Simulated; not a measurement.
# Mo2Ta2N2, PBE: a self-consistent calculation at fixed positions

Program: an electronic-structure code (development build), plane waves with its own PAW datasets. The cell is strained, with displaced atoms. It was generated, and needn't be a real material.

## Input

Lengths are in Å, energies in eV and positions fractional. Keys for the starting density, mixing and convergence are left out.

```yaml
crystal:
  lattice:
    - [2.874765, -0.04196, -0.005983]
    - [-0.04196, 3.045792, 0.124052]
    - [-0.015147, 0.314055, 7.563105]
  atoms:
    - { symbol: Mo, position: [0.04719, 0.510561, 0.895767] }
    - { symbol: Mo, position: [0.543044, 0.959706, 0.063024] }
    - { symbol: Ta, position: [0.963416, 0.467807, 0.371679] }
    - { symbol: Ta, position: [0.504017, 0.987714, 0.67206] }
    - { symbol: "N", position: [0.066143, 0.526304, 0.629384] }
    - { symbol: "N", position: [0.515309, 0.983234, 0.400301] }
kpoints:
  mp_grid: { grid: [6, 6, 3], shift: [0.0, 0.0, 0.0] }
magnetization:
  spin_polarized: false
scf:
  occupations: { method: fermi_dirac }
  lower_state_search: "off"
hamiltonian:
  pseudopotentials: { kind: paw }
  xc: pbe
basis:
  ecutwfc: 420
```

## Result

- Free energy: -30544.3830 eV per cell, -5090.7305 eV per atom (its zero depends on the PAW datasets)
- Energy extrapolated to zero smearing: -30544.3453 eV per cell
- Valence electrons: 64
- k-points at the start of the run: 56
- Spin: not polarised

Electrons near each atom are the smooth valence density's integral over a sphere (radii in Å: Mo 1.40, Ta 1.40, N 1.02). The spheres may overlap, only waves up to 11 Å⁻¹ are summed, and the values aren't ionic charges.

| Atom | Electrons |
|---|---|
| Mo 1 | 13.90 |
| Mo 2 | 13.34 |
| Ta 3 | 12.05 |
| Ta 4 | 12.38 |
| N 5 | 5.47 |
| N 6 | 5.30 |

Long-wave Fourier components of the smooth valence density, as its integral over the cell times exp(-iG·r), in electrons:

| h k l | d, Å | Re | Im |
|---|---|---|---|
| 0 0 1 | 7.544 | 1.37 | 5.34 |
| 0 0 2 | 3.772 | 5.21 | 3.69 |
| 0 1 0 | 3.037 | -0.07 | 2.66 |
| 0 1 1 | 2.901 | 0.47 | 0.62 |
| 1 0 0 | 2.874 | -0.50 | 0.36 |
| 0 1 -1 | 2.741 | 2.58 | 3.57 |
| 1 0 -1 | 2.688 | -5.34 | -1.51 |
| 1 0 1 | 2.683 | 2.38 | 0.99 |
| 0 0 3 | 2.515 | 12.0 | -4.90 |
| 0 1 2 | 2.466 | 3.26 | -12.7 |
| 1 0 -2 | 2.289 | -1.31 | -11.4 |
| 1 0 2 | 2.283 | -0.67 | 12.6 |
| 0 1 -2 | 2.276 | -1.01 | 12.9 |
| 1 -1 0 | 2.117 | -21.2 | 4.83 |

This state isn't known to be the ground state.
